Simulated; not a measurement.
# Bi2YIO4, r2SCAN: a self-consistent calculation at fixed positions

Program: an electronic-structure code (development build), plane waves with its own PAW datasets. The cell is a slab in vacuum. It was generated, and needn't be a real material.

## Input

Lengths are in Å, energies in eV and positions fractional. Keys for the starting density, mixing and convergence are left out.

```yaml
crystal:
  lattice:
    - [3.980271, 0.0, 0.0]
    - [-0.089773, -3.876784, 0.0]
    - [0.0, 0.0, 23.94358745]
  atoms:
    - { symbol: Bi, position: [0.440455, 0.511202, 0.35500111] }
    - { symbol: Bi, position: [0.37706, 0.459794, 0.55429146] }
    - { symbol: "Y", position: [0.923108, 0.979923, 0.45170642] }
    - { symbol: I, position: [0.880848, 0.985655, 0.6449989] }
    - { symbol: O, position: [0.01307, 0.436639, 0.40254565] }
    - { symbol: O, position: [0.463684, 0.985413, 0.40819277] }
    - { symbol: O, position: [0.932131, 0.520478, 0.51182175] }
    - { symbol: O, position: [0.387134, 0.988474, 0.52810868] }
kpoints:
  mp_grid: { grid: [5, 5, 1], shift: [0.5, 0.0, 0.0] }
magnetization:
  spin_polarized: false
scf:
  occupations: { method: fermi_dirac }
hamiltonian:
  pseudopotentials: { kind: paw }
  xc: r2scan
efield:
  axis: 3
  dipole_correction: true
basis:
  ecutwfc: 500
```

## Result

- Free energy: -38486.2081 eV per cell, -4810.7760 eV per atom (its zero depends on the PAW datasets)
- Energy extrapolated to zero smearing: -38486.1363 eV per cell
- Valence electrons: 82
- k-points at the start of the run: 13
- Spin: not polarised

Electrons near each atom are the smooth valence density's integral over a sphere (radii in Å: Bi 1.40, Y 1.40, I 1.40, O 0.95). The spheres may overlap, only waves up to 11 Å⁻¹ are summed, and the values aren't ionic charges.

| Atom | Electrons |
|---|---|
| Bi 1 | 12.77 |
| Bi 2 | 13.06 |
| Y 3 | 9.01 |
| I 4 | 15.01 |
| O 5 | 5.76 |
| O 6 | 5.74 |
| O 7 | 5.75 |
| O 8 | 5.83 |

Long-wave Fourier components of the smooth valence density, as the integral over the cell of the density times exp(-iG·r), in electrons:

| h k l | d, Å | Re | Im |
|---|---|---|---|
| 0 0 1 | 23.944 | -65.4 | -1.81 |
| 0 0 2 | 11.972 | 27.7 | 2.84 |
| 0 0 3 | 7.981 | 5.48 | -2.37 |
| 0 0 4 | 5.986 | -16.5 | -0.31 |
| 0 0 5 | 4.789 | 7.12 | 5.33 |
| 0 0 6 | 3.991 | 6.80 | -11.5 |
| 1 0 0 | 3.979 | -0.38 | -1.79 |
| 1 0 1 | 3.925 | -6.45 | 12.7 |
| 1 0 -1 | 3.925 | 6.82 | -6.62 |
| 0 1 0 | 3.877 | 0.04 | -0.27 |
| 0 1 1 | 3.827 | 0.38 | 13.1 |
| 0 1 -1 | 3.827 | 0.92 | -11.9 |
| 1 0 2 | 3.776 | 6.19 | -14.0 |
| 1 0 -2 | 3.776 | -5.64 | 3.16 |

This state isn't known to be the ground state.
